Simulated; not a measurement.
# BeK4As2, PBE0: a self-consistent calculation at fixed positions

Program: an electronic-structure code (development build), plane waves with its own PAW datasets. The cell is strained, with displaced atoms. It was generated, and needn't be a real material.

## Input

Lengths are in Å, energies in eV and positions fractional. Keys for the starting density, mixing and convergence are left out.

```yaml
crystal:
  lattice:
    - [2.965991, 5.339425, 0.223701]
    - [-2.952507, 5.33164, 0.133909]
    - [0.131442, -3.244449, 8.181689]
  atoms:
    - { symbol: Be, position: [0.012425, 0.013692, 0.02459] }
    - { symbol: K, position: [0.369736, 0.427055, 0.142438] }
    - { symbol: K, position: [0.608055, 0.586481, 0.849354] }
    - { symbol: As, position: [0.114376, 0.027662, 0.2254] }
    - { symbol: As, position: [0.920486, 0.944732, 0.78614] }
    - { symbol: K, position: [0.20395, 0.200338, 0.616942] }
    - { symbol: K, position: [0.839167, 0.754528, 0.403385] }
kpoints:
  mp_grid: { grid: [2, 2, 1], shift: [0, 0, 0] }
magnetization:
  spin_polarized: false
scf:
  occupations: { method: fermi_dirac, width: 0.0291 }
hamiltonian:
  pseudopotentials: { kind: paw }
  xc: pbe0
basis:
  ecutwfc: 420
```

## Result

The hybrid ran on the mesh above. Its free energy and density were then corrected to a 4×4×2 mesh, by adding the change that a PBE run showed between the two meshes.

- Free energy: -15964.2625 eV per cell, -2280.6089 eV per atom (its zero depends on the PAW datasets)
- Valence electrons: 68
- k-points at the start of the run: 4
- Spin: not polarised

Electrons near each atom are the smooth valence density's integral over a sphere (radii in Å: Be 1.31, K 1.40, As 1.40). The spheres may overlap, only waves up to 11 Å⁻¹ are summed, and the values aren't ionic charges.

| Atom | Electrons |
|---|---|
| Be 1 | 3.25 |
| K 2 | 7.83 |
| K 3 | 7.82 |
| As 4 | 14.37 |
| As 5 | 14.13 |
| K 6 | 7.83 |
| K 7 | 7.82 |

Long-wave Fourier components of the smooth valence density, as its integral over the cell times exp(-iG·r), in electrons:

| h k l | d, Å | Re | Im |
|---|---|---|---|
| 0 0 1 | 8.283 | 4.31 | 0.64 |
| 1 1 -1 | 5.133 | 20.7 | 0.59 |
| 1 0 0 | 5.129 | 18.4 | -3.98 |
| 0 1 0 | 5.069 | 16.9 | 2.92 |
| 1 1 0 | 5.025 | 11.1 | -0.56 |
| 0 1 -1 | 4.761 | 0.42 | -0.42 |
| 1 0 -1 | 4.674 | 8.82 | -0.32 |
| 0 0 2 | 4.141 | -22.3 | 0.76 |
| 1 0 1 | 4.103 | -18.2 | -0.62 |
| 0 1 1 | 3.988 | -6.21 | 0.31 |
| 1 1 -2 | 3.908 | -14.5 | 0.70 |
| 1 1 1 | 3.769 | 9.50 | 0.47 |
| 0 1 -2 | 3.570 | 2.20 | -0.29 |
| 1 0 -2 | 3.478 | 9.45 | 0.74 |

This state isn't known to be the ground state.
